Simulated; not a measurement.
# Sn4Se4, r2SCAN: a self-consistent calculation at fixed positions

Program: an electronic-structure code (development build), plane waves with its own PAW datasets. The cell is a known structure type with other elements put in, at an estimated volume. It was generated, and needn't be a real material.

## Input

Lengths are in Å, energies in eV and positions fractional. Keys for the starting density, mixing and convergence are left out.

```yaml
crystal:
  lattice:
    - [7.511155, 0.0, 0.0]
    - [0.0, 4.000615, 0.0]
    - [0.0, 0.0, 5.80792]
  atoms:
    - { symbol: Sn, position: [0.0703, 0.25, 0.8267] }
    - { symbol: Sn, position: [0.4297, 0.75, 0.3267] }
    - { symbol: Sn, position: [0.5703, 0.25, 0.6733] }
    - { symbol: Sn, position: [0.9297, 0.75, 0.1733] }
    - { symbol: Se, position: [0.1716, 0.25, 0.37428] }
    - { symbol: Se, position: [0.3284, 0.75, 0.87428] }
    - { symbol: Se, position: [0.6716, 0.25, 0.12572] }
    - { symbol: Se, position: [0.8284, 0.75, 0.62572] }
kpoints:
  mp_grid: { grid: [3, 5, 3], shift: [0.0, 0.5, 0.0] }
magnetization:
  spin_polarized: false
scf:
  occupations: { method: fermi_dirac }
  lower_state_search: "off"
hamiltonian:
  pseudopotentials: { kind: paw }
  xc: r2scan
basis:
  ecutwfc: 500
```

## Result

- Free energy: -46068.8941 eV per cell, -5758.6118 eV per atom (its zero depends on the PAW datasets)
- Energy extrapolated to zero smearing: -46068.8919 eV per cell
- Valence electrons: 120
- k-points at the start of the run: 12
- Spin: not polarised

Electrons near each atom are the smooth valence density's integral over a sphere (radii in Å: Sn 1.40, Se 1.40). The spheres may overlap, only waves up to 11 Å⁻¹ are summed, and the values aren't ionic charges.

| Atom | Electrons |
|---|---|
| Sn 1 | 12.19 |
| Sn 2 | 12.19 |
| Sn 3 | 12.19 |
| Sn 4 | 12.19 |
| Se 5 | 15.13 |
| Se 6 | 15.13 |
| Se 7 | 15.13 |
| Se 8 | 15.13 |

Long-wave Fourier components of the smooth valence density, as its integral over the cell times exp(-iG·r), in electrons:

| h k l | d, Å | Re | Im |
|---|---|---|---|
| 1 0 1 | 4.595 | 0.22 | 0.00 |
| 1 0 -1 | 4.595 | 0.22 | 0.00 |
| 2 0 0 | 3.756 | -2.90 | 0.00 |
| 0 1 1 | 3.295 | -1.93 | 0.00 |
| 0 1 -1 | 3.295 | 1.93 | 0.00 |
| 2 0 1 | 3.154 | -3.59 | 0.00 |
| 2 0 -1 | 3.154 | 3.59 | 0.00 |
| 1 1 1 | 3.017 | 20.8 | 0.00 |
| 1 1 -1 | 3.017 | 20.8 | 0.00 |
| 1 -1 1 | 3.017 | -20.8 | 0.00 |
| 1 -1 -1 | 3.017 | -20.8 | 0.00 |
| 0 0 2 | 2.904 | -18.1 | 0.00 |
| 2 1 0 | 2.738 | -57.3 | 0.00 |
| 2 -1 0 | 2.738 | 57.3 | 0.00 |

This state isn't known to be the ground state.
